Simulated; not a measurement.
# AgBr2, r2SCAN50: a self-consistent calculation at fixed positions

Program: an electronic-structure code (development build), plane waves with its own PAW datasets. The cell is a known structure type with other elements put in, at an estimated volume. It was generated, and needn't be a real material.

## Input

Lengths are in Å, energies in eV and positions fractional. Keys for the starting density, mixing and convergence are left out.

```yaml
crystal:
  lattice:
    - [3.973935, 0.0, 0.0]
    - [-1.986967, 3.441529, 0.0]
    - [0.0, -2.294349, 6.329231]
  atoms:
    - { symbol: Ag, position: [0.0, 0.0, 0.0] }
    - { symbol: Br, position: [0.25, 0.5, 0.75] }
    - { symbol: Br, position: [0.75, 0.5, 0.25] }
kpoints:
  mp_grid: { grid: [3, 3, 2], shift: [0, 0, 0] }
magnetization:
  spin_polarized: false
scf:
  occupations: { method: fermi_dirac }
hamiltonian:
  pseudopotentials: { kind: paw }
  xc: r2scan50
basis:
  ecutwfc: 500
```

## Result

The hybrid ran on the mesh above. Its free energy and density were then corrected to a 5×6×3 mesh, by adding the change that an r2SCAN run showed between the two meshes.

- Free energy: -13186.4187 eV per cell, -4395.4729 eV per atom (its zero depends on the PAW datasets)
- Valence electrons: 33
- k-points at the start of the run: 8
- Spin: not polarised

Electrons near each atom are the smooth valence density's integral over a sphere (radii in Å: Ag 1.40, Br 1.40). The spheres may overlap, only waves up to 11 Å⁻¹ are summed, and the values aren't ionic charges.

| Atom | Electrons |
|---|---|
| Ag 1 | 17.89 |
| Br 2 | 5.97 |
| Br 3 | 5.97 |

Long-wave Fourier components of the smooth valence density, as its integral over the cell times exp(-iG·r), in electrons:

| h k l | d, Å | Re | Im |
|---|---|---|---|
| 0 0 1 | 6.329 | 17.1 | 0.00 |
| 0 1 -1 | 3.386 | 13.6 | 0.00 |
| 1 -1 0 | 3.386 | 13.6 | 0.00 |
| 1 0 0 | 3.386 | 13.6 | 0.00 |
| 0 1 0 | 3.236 | 6.85 | 0.00 |
| 1 -1 1 | 3.236 | 6.87 | 0.00 |
| 1 0 -1 | 3.236 | 6.87 | 0.00 |
| 0 0 2 | 3.165 | 7.02 | 0.00 |
| 0 1 -2 | 2.786 | 16.8 | 0.00 |
| 1 -1 -1 | 2.786 | 16.8 | 0.00 |
| 1 0 1 | 2.786 | 16.8 | 0.00 |
| 0 1 1 | 2.550 | 11.1 | 0.00 |
| 1 -1 2 | 2.550 | 11.0 | 0.00 |
| 1 0 -2 | 2.550 | 11.0 | 0.00 |

This state isn't known to be the ground state.
